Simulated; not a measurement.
# CdCN2, PBE with spin-orbit coupling: a self-consistent calculation at fixed positions

Program: an electronic-structure code (development build), plane waves with its own PAW datasets. The cell matches entry 7222161 of the Crystallography Open Database, at 1.036 times its volume per atom.

## Input

Lengths are in Å, energies in eV and positions fractional. Keys for the starting density, mixing and convergence are left out.

```yaml
crystal:
  lattice:
    - [3.573568, 0.0, 0.0]
    - [-1.786784, 3.094806, 0.0]
    - [0.0, -2.0632, 4.909325]
  atoms:
    - { symbol: Cd, position: [0.0, 0.0, 0.0] }
    - { symbol: C, position: [0.5, 0.0, 0.5] }
    - { symbol: "N", position: [0.4175, 0.835, 0.2525] }
    - { symbol: "N", position: [0.5825, 0.165, 0.7475] }
kpoints:
  mp_grid: { grid: [6, 6, 4], shift: [0.0, 0.0, 0.0] }
magnetization:
  noncollinear: true
  spin_orbit: true
scf:
  occupations: { method: fermi_dirac }
hamiltonian:
  pseudopotentials: { kind: paw_fr }
  xc: pbe
basis:
  ecutwfc: 420
```

## Result

- Free energy: -9275.6126 eV per cell, -2318.9032 eV per atom (its zero depends on the PAW datasets)
- Energy extrapolated to zero smearing: -9275.6126 eV per cell
- Valence electrons: 34
- k-points at the start of the run: 47
- Spin: spinor wavefunctions, with every site's spin moment under 0.01 μB

Electrons near each atom are the smooth valence density's integral over a sphere (radii in Å: Cd 1.40, C 1.06, N 1.02). The spheres may overlap, only waves up to 11 Å⁻¹ are summed, and the values aren't ionic charges.

| Atom | Electrons |
|---|---|
| Cd 1 | 18.61 |
| C 2 | 5.33 |
| N 3 | 5.35 |
| N 4 | 5.35 |

Long-wave Fourier components of the smooth valence density, as its integral over the cell times exp(-iG·r), in electrons:

| h k l | d, Å | Re | Im |
|---|---|---|---|
| 0 0 1 | 4.909 | 13.7 | 0.00 |
| 1 0 0 | 3.029 | 5.31 | 0.00 |
| 1 -1 0 | 3.029 | 5.31 | 0.00 |
| 0 1 -1 | 3.029 | 5.31 | 0.00 |
| 0 1 0 | 2.853 | 18.4 | 0.00 |
| 1 0 -1 | 2.853 | 18.4 | 0.00 |
| 1 -1 1 | 2.853 | 18.4 | 0.00 |
| 0 0 2 | 2.455 | 7.47 | 0.00 |
| 0 1 -2 | 2.369 | 10.1 | 0.00 |
| 1 0 1 | 2.369 | 10.1 | 0.00 |
| 1 -1 -1 | 2.369 | 10.1 | 0.00 |
| 0 1 1 | 2.134 | 12.7 | 0.00 |
| 1 0 -2 | 2.134 | 12.7 | 0.00 |
| 1 -1 2 | 2.134 | 12.7 | 0.00 |

This state isn't known to be the ground state.
